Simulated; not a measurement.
# Rh4Pr2, PBE: a self-consistent calculation at fixed positions

Program: an electronic-structure code (development build), plane waves with its own PAW datasets. The cell is strained, with displaced atoms. It was generated, and needn't be a real material.

## Input

Lengths are in Å, energies in eV and positions fractional. Keys for the starting density, mixing and convergence are left out.

```yaml
crystal:
  lattice:
    - [-0.009841, 3.782218, 3.787317]
    - [3.761176, 0.006562, 3.770915]
    - [3.76456, 3.769199, 0.003179]
  atoms:
    - { symbol: Rh, position: [0.613254, 0.606333, 0.64099] }
    - { symbol: Rh, position: [0.11639, 0.649985, 0.612632] }
    - { symbol: Rh, position: [0.606069, 0.652552, 0.108471] }
    - { symbol: Rh, position: [0.637071, 0.121681, 0.650418] }
    - { symbol: Pr, position: [0.991621, 0.001647, 0.990636] }
    - { symbol: Pr, position: [0.236569, 0.269128, 0.216092] }
kpoints:
  mp_grid: { grid: [4, 4, 4], shift: [0.0, 0.0, 0.0] }
magnetization:
  spin_polarized: false
scf:
  occupations: { method: fermi_dirac, width: 0.0543 }
  lower_state_search: "off"
hamiltonian:
  pseudopotentials: { kind: paw }
  xc: pbe
basis:
  ecutwfc: 420
```

## Result

- Free energy: -39483.4383 eV per cell, -6580.5731 eV per atom (its zero depends on the PAW datasets)
- Energy extrapolated to zero smearing: -39483.3330 eV per cell
- Valence electrons: 94
- k-points at the start of the run: 36
- Spin: not polarised

Electrons near each atom are the smooth valence density's integral over a sphere (radii in Å: Rh 1.40, Pr 1.40). The spheres may overlap, only waves up to 11 Å⁻¹ are summed, and the values aren't ionic charges.

| Atom | Electrons |
|---|---|
| Rh 1 | 16.43 |
| Rh 2 | 16.41 |
| Rh 3 | 16.44 |
| Rh 4 | 16.49 |
| Pr 5 | 10.59 |
| Pr 6 | 10.60 |

Long-wave Fourier components of the smooth valence density, as its integral over the cell times exp(-iG·r), in electrons:

| h k l | d, Å | Re | Im |
|---|---|---|---|
| 1 0 0 | 4.371 | -10.5 | 10.5 |
| 1 1 1 | 4.356 | -14.7 | -7.10 |
| 0 0 1 | 4.351 | -6.03 | 14.0 |
| 0 1 0 | 4.346 | -9.18 | 12.6 |
| 1 1 0 | 3.777 | 3.71 | 0.75 |
| 1 0 1 | 3.772 | -7.44 | -1.42 |
| 0 1 1 | 3.768 | 1.86 | -0.45 |
| 2 1 1 | 2.676 | 8.55 | -1.08 |
| 1 0 -1 | 2.672 | 8.96 | 1.92 |
| 1 -1 0 | 2.668 | 8.86 | 2.48 |
| 1 1 2 | 2.664 | 8.13 | -1.87 |
| 1 2 1 | 2.663 | 9.21 | -2.36 |
| 0 1 -1 | 2.662 | 8.86 | -1.09 |
| 2 1 0 | 2.283 | 12.1 | 17.2 |

This state isn't known to be the ground state.
